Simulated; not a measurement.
# SrSn2P2, a composed functional: a self-consistent calculation at fixed positions

Program: an electronic-structure code (development build), plane waves with its own PAW datasets. The cell is a known structure type with other elements put in, at an estimated volume, with no exact symmetry. It was generated, and needn't be a real material.

## Input

Lengths are in Å, energies in eV and positions fractional. Keys for the starting density, mixing and convergence are left out.

```yaml
crystal:
  lattice:
    - [2.0716441, 3.51388159, 0.00718109]
    - [-2.01875696, 3.48334708, -0.01512988]
    - [0.02964977, -2.3421351, 8.52021076]
  atoms:
    - { symbol: Sr, position: [0.983891, 0.026315, 0.985717] }
    - { symbol: Sn, position: [0.220025, 0.20106, 0.622962] }
    - { symbol: Sn, position: [0.790972, 0.787509, 0.380345] }
    - { symbol: P, position: [0.403174, 0.386122, 0.224633] }
    - { symbol: P, position: [0.583254, 0.592871, 0.754257] }
kpoints:
  mp_grid: { grid: [5, 5, 2], shift: [0.5, 0.5, 0.0] }
magnetization:
  spin_polarized: false
scf:
  occupations: { method: fermi_dirac }
  lower_state_search: "off"
hamiltonian:
  pseudopotentials: { kind: paw }
  xc: { exchange: { rpw86: 0.12, rpbe: 0.88 }, correlation: lda }
basis:
  ecutwfc: 420
```

## Result

- Free energy: -17339.8716 eV per cell, -3467.9743 eV per atom (its zero depends on the PAW datasets)
- Energy extrapolated to zero smearing: -17339.8661 eV per cell
- Valence electrons: 48
- k-points at the start of the run: 26
- Spin: not polarised

Electrons near each atom are the smooth valence density's integral over a sphere (radii in Å: Sr 1.40, Sn 1.40, P 1.39). The spheres may overlap, only waves up to 11 Å⁻¹ are summed, and the values aren't ionic charges.

| Atom | Electrons |
|---|---|
| Sr 1 | 8.09 |
| Sn 2 | 12.35 |
| Sn 3 | 12.25 |
| P 4 | 4.59 |
| P 5 | 4.71 |

Long-wave Fourier components of the smooth valence density, as its integral over the cell times exp(-iG·r), in electrons:

| h k l | d, Å | Re | Im |
|---|---|---|---|
| 0 0 1 | 8.517 | -9.05 | 1.01 |
| 0 0 2 | 4.259 | 1.29 | 0.31 |
| 1 0 0 | 3.524 | 5.29 | 0.23 |
| 0 1 0 | 3.470 | 6.34 | -0.99 |
| 1 1 -1 | 3.467 | 6.55 | -0.96 |
| 1 0 -1 | 3.417 | -7.55 | 0.38 |
| 0 1 -1 | 3.392 | -7.79 | -2.04 |
| 1 1 0 | 3.372 | -8.92 | -0.23 |
| 1 0 1 | 3.117 | 10.8 | 0.27 |
| 1 1 -2 | 3.071 | 9.65 | -0.95 |
| 0 1 1 | 3.061 | 9.81 | -0.52 |
| 0 1 -2 | 2.907 | 22.9 | -0.85 |
| 1 0 -2 | 2.906 | 23.4 | -0.86 |
| 1 1 1 | 2.884 | 23.0 | 0.58 |

This state isn't known to be the ground state.
